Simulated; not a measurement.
# Ga8P7Si, r2SCAN: a self-consistent calculation at fixed positions

Program: an electronic-structure code (development build), plane waves with its own PAW datasets. The cell is a crystal's, with a point defect. It was generated, and needn't be a real material.

## Input

Lengths are in Å, energies in eV and positions fractional. Keys for the starting density, mixing and convergence are left out.

```yaml
crystal:
  lattice:
    - [0.0, 5.43624759, 5.43624759]
    - [5.43624759, 0.0, 5.43624759]
    - [5.43624759, 5.43624759, 0.0]
  atoms:
    - { symbol: Ga, position: [0.0, 0.0, 0.0] }
    - { symbol: Ga, position: [0.0, 0.0, 0.5] }
    - { symbol: Ga, position: [0.0, 0.5, 0.0] }
    - { symbol: Ga, position: [0.0, 0.5, 0.5] }
    - { symbol: Ga, position: [0.5, 0.0, 0.0] }
    - { symbol: Ga, position: [0.5, 0.0, 0.5] }
    - { symbol: Ga, position: [0.5, 0.5, 0.0] }
    - { symbol: Ga, position: [0.5, 0.5, 0.5] }
    - { symbol: P, position: [0.125, 0.125, 0.125] }
    - { symbol: P, position: [0.125, 0.125, 0.625] }
    - { symbol: P, position: [0.125, 0.625, 0.125] }
    - { symbol: P, position: [0.125, 0.625, 0.625] }
    - { symbol: P, position: [0.625, 0.125, 0.125] }
    - { symbol: P, position: [0.625, 0.125, 0.625] }
    - { symbol: P, position: [0.625, 0.625, 0.125] }
    - { symbol: Si, position: [0.625, 0.625, 0.625], spin: 1.0 }
kpoints:
  mp_grid: { grid: [3, 3, 3], shift: [0.0, 0.0, 0.0] }
magnetization:
  spin_polarized: true
scf:
  occupations: { method: gaussian, width: 0.0118 }
hamiltonian:
  pseudopotentials: { kind: paw }
  xc: r2scan
basis:
  ecutwfc: 500
```

## Result

- Free energy: -36281.6189 eV per cell, -2267.6012 eV per atom (its zero depends on the PAW datasets)
- Energy extrapolated to zero smearing: -36281.6181 eV per cell
- Valence electrons: 143
- k-points at the start of the run: 4
- Spin: collinear
- Total spin moment of the cell: about 0.4 μB

Electrons near each atom are the smooth valence density's integral over a sphere (radii in Å: Ga 1.40, P 1.39, Si 1.40). The spheres may overlap, only waves up to 11 Å⁻¹ are summed, and the values aren't ionic charges. The spin moments are the program's own, from other spheres that don't overlap.

| Atom | Electrons | Spin moment, μB |
|---|---|---|
| Ga 1 | 12.30 | 0.00 |
| Ga 2 | 12.30 | 0.00 |
| Ga 3 | 12.30 | 0.00 |
| Ga 4 | 12.34 | 0.01 |
| Ga 5 | 12.30 | 0.00 |
| Ga 6 | 12.34 | 0.01 |
| Ga 7 | 12.34 | 0.01 |
| Ga 8 | 12.34 | 0.01 |
| P 9 | 4.70 | 0.00 |
| P 10 | 4.68 | 0.02 |
| P 11 | 4.68 | 0.02 |
| P 12 | 4.68 | 0.02 |
| P 13 | 4.68 | 0.02 |
| P 14 | 4.68 | 0.02 |
| P 15 | 4.68 | 0.02 |
| Si 16 | 3.51 | 0.06 |

Long-wave Fourier components of the smooth valence density, as its integral over the cell times exp(-iG·r), in electrons:

| h k l | d, Å | Re | Im |
|---|---|---|---|
| 0 0 1 | 6.277 | 0.61 | -0.64 |
| 0 1 0 | 6.277 | 0.61 | -0.64 |
| 1 0 0 | 6.277 | 0.61 | -0.64 |
| 1 1 1 | 6.277 | -0.61 | -0.64 |
| 0 1 1 | 5.436 | 0.00 | 0.89 |
| 1 0 1 | 5.436 | 0.00 | 0.89 |
| 1 1 0 | 5.436 | 0.00 | 0.89 |
| 0 1 -1 | 3.844 | -0.82 | 0.00 |
| 1 0 -1 | 3.844 | -0.82 | 0.00 |
| 1 1 2 | 3.844 | 0.82 | 0.00 |
| 1 2 1 | 3.844 | 0.82 | 0.00 |
| 1 -1 0 | 3.844 | -0.82 | 0.00 |
| 2 1 1 | 3.844 | 0.82 | 0.00 |
| 0 1 2 | 3.278 | -0.56 | -0.55 |

This state isn't known to be the ground state.
